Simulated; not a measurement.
# IrNiO8W2, a composed functional: a self-consistent calculation at fixed positions

Program: an electronic-structure code (development build), plane waves with its own PAW datasets. The cell is a crystal's, with a point defect. It was generated, and needn't be a real material.

## Input

Lengths are in Å, energies in eV and positions fractional. Keys for the starting density, mixing and convergence are left out.

```yaml
crystal:
  lattice:
    - [4.626306, 0.009718, 0.01121]
    - [0.01196, 5.589933, -0.005218]
    - [0.009375, -0.004528, 4.874642]
  atoms:
    - { symbol: Ir, position: [0.518243, 0.668671, 0.245586] }
    - { symbol: Ni, position: [0.490583, 0.317946, 0.773207] }
    - { symbol: O, position: [0.239132, 0.109237, 0.931473] }
    - { symbol: O, position: [0.767255, 0.123353, 0.58535] }
    - { symbol: O, position: [0.757093, 0.890721, 0.080113] }
    - { symbol: O, position: [0.197755, 0.871512, 0.412868] }
    - { symbol: O, position: [0.272659, 0.390425, 0.39009] }
    - { symbol: O, position: [0.727484, 0.381655, 0.140318] }
    - { symbol: O, position: [0.758468, 0.617779, 0.590628] }
    - { symbol: O, position: [0.283135, 0.626466, 0.891] }
    - { symbol: W, position: [0.993014, 0.168491, 0.253009] }
    - { symbol: W, position: [0.012379, 0.814665, 0.761117] }
kpoints:
  mp_grid: { grid: [4, 3, 4], shift: [0.5, 0.0, 0.0] }
magnetization:
  spin_polarized: false
scf:
  occupations: { method: fermi_dirac }
  lower_state_search: "off"
hamiltonian:
  pseudopotentials: { kind: paw }
  xc: { exchange: slater, correlation: none }
basis:
  ecutwfc: 420
```

## Result

- Free energy: -41310.0038 eV per cell, -3442.5003 eV per atom (its zero depends on the PAW datasets)
- Energy extrapolated to zero smearing: -41309.9138 eV per cell
- Valence electrons: 111
- k-points at the start of the run: 24
- Spin: not polarised

Electrons near each atom are the smooth valence density's integral over a sphere (radii in Å: Ir 1.40, Ni 1.38, O 0.95, W 1.40). The spheres may overlap, only waves up to 11 Å⁻¹ are summed, and the values aren't ionic charges.

| Atom | Electrons |
|---|---|
| Ir 1 | 16.65 |
| Ni 2 | 18.08 |
| O 3 | 5.74 |
| O 4 | 5.69 |
| O 5 | 5.85 |
| O 6 | 5.79 |
| O 7 | 5.68 |
| O 8 | 5.82 |
| O 9 | 5.73 |
| O 10 | 5.81 |
| W 11 | 13.41 |
| W 12 | 13.62 |

Long-wave Fourier components of the smooth valence density, as its integral over the cell times exp(-iG·r), in electrons:

| h k l | d, Å | Re | Im |
|---|---|---|---|
| 0 1 0 | 5.590 | -3.76 | -1.51 |
| 0 0 1 | 4.875 | 2.42 | 0.57 |
| 1 0 0 | 4.626 | -7.93 | 0.59 |
| 0 1 -1 | 3.677 | -4.64 | -0.62 |
| 0 1 1 | 3.671 | 6.68 | -1.24 |
| 1 1 0 | 3.571 | 22.1 | 4.68 |
| 1 -1 0 | 3.557 | 22.3 | -4.95 |
| 1 0 1 | 3.363 | -0.55 | -4.86 |
| 1 0 -1 | 3.348 | -7.60 | 1.88 |
| 1 1 1 | 2.884 | -32.0 | 0.86 |
| 1 -1 1 | 2.879 | 31.7 | -1.63 |
| 1 1 -1 | 2.878 | 30.9 | 0.80 |
| 1 -1 -1 | 2.867 | -27.1 | 0.19 |
| 0 2 0 | 2.795 | -18.3 | 1.17 |

This state isn't known to be the ground state.
